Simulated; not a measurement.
# Sn7Gd3, PBE: a self-consistent calculation at fixed positions

Program: an electronic-structure code (development build), plane waves with its own PAW datasets. The cell is a slab in vacuum. It was generated, and needn't be a real material.

## Input

Lengths are in Å, energies in eV and positions fractional. Keys for the starting density, mixing and convergence are left out.

```yaml
crystal:
  lattice:
    - [4.479976, 0.0, 0.0]
    - [2.470644, -13.522218, 0.0]
    - [0.0, 0.0, 19.24679861]
  atoms:
    - { symbol: Sn, position: [0.192246, 0.594935, 0.55836811] }
    - { symbol: Sn, position: [0.79183, 0.412206, 0.552001] }
    - { symbol: Sn, position: [0.108403, 0.804545, 0.44302325] }
    - { symbol: Sn, position: [0.909478, 0.197251, 0.44484026] }
    - { symbol: Gd, position: [0.989358, 0.003821, 0.55533135] }
    - { symbol: Sn, position: [0.377564, 0.203815, 0.55624154] }
    - { symbol: Sn, position: [0.617174, 0.808448, 0.55653512] }
    - { symbol: Sn, position: [0.470467, 0.006583, 0.44378707] }
    - { symbol: Gd, position: [0.320328, 0.360294, 0.44270191] }
    - { symbol: Gd, position: [0.677544, 0.633756, 0.44163189] }
kpoints:
  mp_grid: { grid: [4, 2, 1], shift: [0.5, 0.5, 0.0] }
magnetization:
  spin_polarized: false
scf:
  occupations: { method: fermi_dirac }
  lower_state_search: "off"
hamiltonian:
  pseudopotentials: { kind: paw }
  xc: pbe
efield:
  axis: 3
  dipole_correction: true
  amplitude: 0.101
basis:
  ecutwfc: 420
```

## Result

- Free energy: -70144.6553 eV per cell, -7014.4655 eV per atom (its zero depends on the PAW datasets)
- Energy extrapolated to zero smearing: -70143.2651 eV per cell
- Valence electrons: 152
- k-points at the start of the run: 4
- Spin: not polarised

Electrons near each atom are the smooth valence density's integral over a sphere (radii in Å: Sn 1.40, Gd 1.40). The spheres may overlap, only waves up to 11 Å⁻¹ are summed, and the values aren't ionic charges.

| Atom | Electrons |
|---|---|
| Sn 1 | 12.10 |
| Sn 2 | 12.13 |
| Sn 3 | 12.19 |
| Sn 4 | 12.23 |
| Gd 5 | 15.82 |
| Sn 6 | 12.18 |
| Sn 7 | 12.15 |
| Sn 8 | 12.14 |
| Gd 9 | 15.87 |
| Gd 10 | 15.83 |

Long-wave Fourier components of the smooth valence density, as its integral over the cell times exp(-iG·r), in electrons:

| h k l | d, Å | Re | Im |
|---|---|---|---|
| 0 0 1 | 19.247 | -140 | -1.90 |
| 0 1 0 | 13.522 | 3.23 | -1.28 |
| 0 1 1 | 11.065 | -3.36 | 2.58 |
| 0 1 -1 | 11.065 | -2.66 | 0.16 |
| 0 0 2 | 9.623 | 108 | 3.26 |
| 0 1 2 | 7.841 | 3.04 | -3.86 |
| 0 1 -2 | 7.841 | 1.81 | 0.69 |
| 0 2 0 | 6.761 | -5.44 | -0.66 |
| 0 0 3 | 6.416 | -64.7 | -3.81 |
| 0 2 1 | 6.379 | 4.84 | 6.38 |
| 0 2 -1 | 6.379 | 4.93 | -5.45 |
| 0 1 3 | 5.796 | -2.37 | 4.83 |
| 0 1 -3 | 5.796 | -0.90 | -1.23 |
| 0 2 2 | 5.532 | -3.26 | -10.7 |

This state isn't known to be the ground state.
